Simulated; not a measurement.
# Bi2As2Se8, a composed functional: a self-consistent calculation at fixed positions

Program: an electronic-structure code (development build), plane waves with its own PAW datasets. The cell is a known structure type with other elements put in, at an estimated volume. It was generated, and needn't be a real material.

## Input

Lengths are in Å, energies in eV and positions fractional. Keys for the starting density, mixing and convergence are left out.

```yaml
crystal:
  lattice:
    - [0.0, 6.250812, 0.0]
    - [6.250812, 0.0, 0.0]
    - [3.125406, 3.125406, -7.198277]
  atoms:
    - { symbol: Bi, position: [0.5, 0.5, 0.0] }
    - { symbol: Bi, position: [0.25, 0.75, 0.5] }
    - { symbol: As, position: [0.0, 0.0, 0.0] }
    - { symbol: As, position: [0.75, 0.25, 0.5] }
    - { symbol: Se, position: [0.229, 0.293, 0.84] }
    - { symbol: Se, position: [0.043, 0.181, 0.34] }
    - { symbol: Se, position: [0.931, 0.867, 0.84] }
    - { symbol: Se, position: [0.617, 0.479, 0.34] }
    - { symbol: Se, position: [0.521, 0.957, 0.66] }
    - { symbol: Se, position: [0.707, 0.069, 0.16] }
    - { symbol: Se, position: [0.819, 0.383, 0.66] }
    - { symbol: Se, position: [0.133, 0.771, 0.16] }
kpoints:
  mp_grid: { grid: [3, 3, 3], shift: [0.0, 0.0, 0.0] }
magnetization:
  spin_polarized: false
scf:
  occupations: { method: fermi_dirac, width: 0.119 }
  lower_state_search: "off"
hamiltonian:
  pseudopotentials: { kind: paw }
  xc: { exchange: b88, correlation: lyp }
total_charge: 2
basis:
  ecutwfc: 420
```

## Result

- Free energy: -78431.6133 eV per cell, -6535.9678 eV per atom (its zero depends on the PAW datasets)
- Energy extrapolated to zero smearing: -78431.4627 eV per cell
- Valence electrons: 186
- k-points at the start of the run: 6
- Spin: not polarised

Electrons near each atom are the smooth valence density's integral over a sphere (radii in Å: Bi 1.40, As 1.40, Se 1.40). The spheres may overlap, only waves up to 11 Å⁻¹ are summed, and the values aren't ionic charges.

| Atom | Electrons |
|---|---|
| Bi 1 | 12.49 |
| Bi 2 | 12.49 |
| As 3 | 16.17 |
| As 4 | 16.17 |
| Se 5 | 15.38 |
| Se 6 | 15.38 |
| Se 7 | 15.38 |
| Se 8 | 15.38 |
| Se 9 | 15.38 |
| Se 10 | 15.38 |
| Se 11 | 15.38 |
| Se 12 | 15.38 |

Long-wave Fourier components of the smooth valence density, as its integral over the cell times exp(-iG·r), in electrons:

| h k l | d, Å | Re | Im |
|---|---|---|---|
| 0 1 0 | 5.734 | 16.5 | -16.5 |
| 0 1 1 | 5.734 | 16.5 | 16.5 |
| 1 0 0 | 5.734 | 16.5 | 16.5 |
| 1 0 1 | 5.734 | 16.5 | -16.5 |
| 0 1 2 | 3.807 | 11.9 | -11.9 |
| 0 1 -1 | 3.807 | 11.9 | 11.9 |
| 1 0 2 | 3.807 | 11.9 | 11.9 |
| 1 0 -1 | 3.807 | 11.9 | -11.9 |
| 1 1 0 | 3.767 | 48.7 | 0.00 |
| 1 1 2 | 3.767 | 48.7 | 0.00 |
| 1 -1 1 | 3.767 | 48.7 | 0.00 |
| 1 -1 -1 | 3.767 | 48.7 | 0.00 |
| 0 0 2 | 3.599 | -0.38 | 0.00 |
| 0 2 1 | 3.125 | -16.4 | 0.00 |

This state isn't known to be the ground state.
